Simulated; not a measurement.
# Cs2Cu4Br6, PBE: a self-consistent calculation at fixed positions

Program: an electronic-structure code (development build), plane waves with its own PAW datasets. The cell is strained, with displaced atoms. It was generated, and needn't be a real material.

## Input

Lengths are in Å, energies in eV and positions fractional. Keys for the starting density, mixing and convergence are left out.

```yaml
crystal:
  lattice:
    - [4.724016, 6.123162, -0.030874]
    - [4.963137, -6.314323, -0.090096]
    - [0.07124, -0.027881, -5.821326]
  atoms:
    - { symbol: Cs, position: [0.664099, 0.328525, 0.751591] }
    - { symbol: Cs, position: [0.333078, 0.665312, 0.25255] }
    - { symbol: Cu, position: [0.854885, 0.856093, 0.988604] }
    - { symbol: Cu, position: [0.17857, 0.152748, 0.507938] }
    - { symbol: Cu, position: [0.172248, 0.140082, 0.995665] }
    - { symbol: Cu, position: [0.834176, 0.821369, 0.512239] }
    - { symbol: Br, position: [0.111757, 0.889794, 0.71405] }
    - { symbol: Br, position: [0.863166, 0.115033, 0.194247] }
    - { symbol: Br, position: [0.621257, 0.823072, 0.771979] }
    - { symbol: Br, position: [0.40777, 0.154761, 0.252285] }
    - { symbol: Br, position: [0.848344, 0.612557, 0.261566] }
    - { symbol: Br, position: [0.164473, 0.403293, 0.734491] }
kpoints:
  mp_grid: { grid: [3, 3, 3], shift: [0.0, 0.0, 0.5] }
magnetization:
  spin_polarized: false
scf:
  occupations: { method: fermi_dirac }
  lower_state_search: "off"
hamiltonian:
  pseudopotentials: { kind: paw }
  xc: pbe
basis:
  ecutwfc: 420
```

## Result

- Free energy: -54549.9847 eV per cell, -4545.8321 eV per atom (its zero depends on the PAW datasets)
- Energy extrapolated to zero smearing: -54549.9847 eV per cell
- Valence electrons: 136
- k-points at the start of the run: 14
- Spin: not polarised

Electrons near each atom are the smooth valence density's integral over a sphere (radii in Å: Cs 1.40, Cu 1.40, Br 1.40). The spheres may overlap, only waves up to 11 Å⁻¹ are summed, and the values aren't ionic charges.

| Atom | Electrons |
|---|---|
| Cs 1 | 6.67 |
| Cs 2 | 6.68 |
| Cu 3 | 18.79 |
| Cu 4 | 18.58 |
| Cu 5 | 18.43 |
| Cu 6 | 18.77 |
| Br 7 | 6.25 |
| Br 8 | 6.11 |
| Br 9 | 6.36 |
| Br 10 | 6.20 |
| Br 11 | 6.20 |
| Br 12 | 6.13 |

Long-wave Fourier components of the smooth valence density, as its integral over the cell times exp(-iG·r), in electrons:

| h k l | d, Å | Re | Im |
|---|---|---|---|
| 0 1 0 | 7.785 | 39.6 | 2.37 |
| 1 0 0 | 7.497 | 34.9 | -1.08 |
| 1 -1 0 | 6.215 | 66.8 | -7.70 |
| 0 0 1 | 5.820 | 0.40 | 4.06 |
| 1 1 0 | 4.840 | -26.1 | 2.04 |
| 0 1 1 | 4.719 | 5.52 | -0.85 |
| 1 0 1 | 4.628 | 0.27 | 4.50 |
| 0 1 -1 | 4.606 | 5.66 | -3.91 |
| 1 0 -1 | 4.567 | 3.33 | -0.90 |
| 1 -1 -1 | 4.267 | 0.31 | -1.97 |
| 1 -1 1 | 4.229 | -0.50 | 9.53 |
| 0 2 0 | 3.892 | -27.6 | -3.72 |
| 1 -2 0 | 3.864 | 45.4 | -8.81 |
| 1 1 1 | 3.767 | 6.98 | 0.14 |

This state isn't known to be the ground state.
